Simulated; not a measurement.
# ONCl, PBE: a self-consistent calculation at fixed positions

Program: an electronic-structure code (development build), plane waves with its own PAW datasets. The system is an isolated atom, molecule or cluster in a periodic box.

## Input

Lengths are in Å, energies in eV and positions fractional. Keys for the starting density, mixing and convergence are left out.

```yaml
crystal:
  lattice:
    - [10.456381, 0.0, 0.0]
    - [0.0, 10.725865, 0.0]
    - [0.0, 0.0, 10.350889]
  atoms:
    - { symbol: O, position: [0.432624952, 0.421755396, 0.562965899] }
    - { symbol: "N", position: [0.539269342, 0.482069998, 0.55313956] }
    - { symbol: Cl, position: [0.567375048, 0.578244604, 0.437034101] }
kpoints:
  mp_grid: { grid: [1, 1, 1], shift: [0.0, 0.0, 0.0] }
magnetization:
  spin_polarized: false
scf:
  occupations: { method: fermi_dirac }
  lower_state_search: "off"
hamiltonian:
  pseudopotentials: { kind: paw }
  xc: pbe
basis:
  ecutwfc: 420
```

## Result

- Free energy: -2027.2232 eV per cell, -675.7411 eV per atom (its zero depends on the PAW datasets)
- Energy extrapolated to zero smearing: -2027.2227 eV per cell
- Valence electrons: 18
- k-points at the start of the run: 1
- Spin: not polarised

Electrons near each atom are the smooth valence density's integral over a sphere (radii in Å: O 0.95, N 1.02, Cl 1.28). The spheres may overlap, only waves up to 11 Å⁻¹ are summed, and the values aren't ionic charges.

| Atom | Electrons |
|---|---|
| O 1 | 5.73 |
| N 2 | 5.35 |
| Cl 3 | 6.53 |

Long-wave Fourier components of the smooth valence density, as its integral over the cell times exp(-iG·r), in electrons:

| h k l | d, Å | Re | Im |
|---|---|---|---|
| 0 1 0 | 10.726 | -15.7 | -0.28 |
| 1 0 0 | 10.456 | -15.9 | 1.41 |
| 0 0 1 | 10.351 | -16.0 | 1.38 |
| 1 1 0 | 7.487 | 11.8 | -0.92 |
| 1 -1 0 | 7.487 | 16.2 | -1.63 |
| 0 1 1 | 7.448 | 16.3 | -1.06 |
| 0 1 -1 | 7.448 | 11.6 | 1.71 |
| 1 0 1 | 7.356 | 15.6 | -2.56 |
| 1 0 -1 | 7.356 | 12.7 | 0.14 |
| 1 1 1 | 6.066 | -13.7 | 2.10 |
| 1 1 -1 | 6.066 | -7.23 | -0.67 |
| 1 -1 1 | 6.066 | -13.5 | 2.77 |
| 1 -1 -1 | 6.066 | -15.2 | 0.17 |
| 0 2 0 | 5.363 | 10.3 | 0.93 |

This state isn't known to be the ground state.
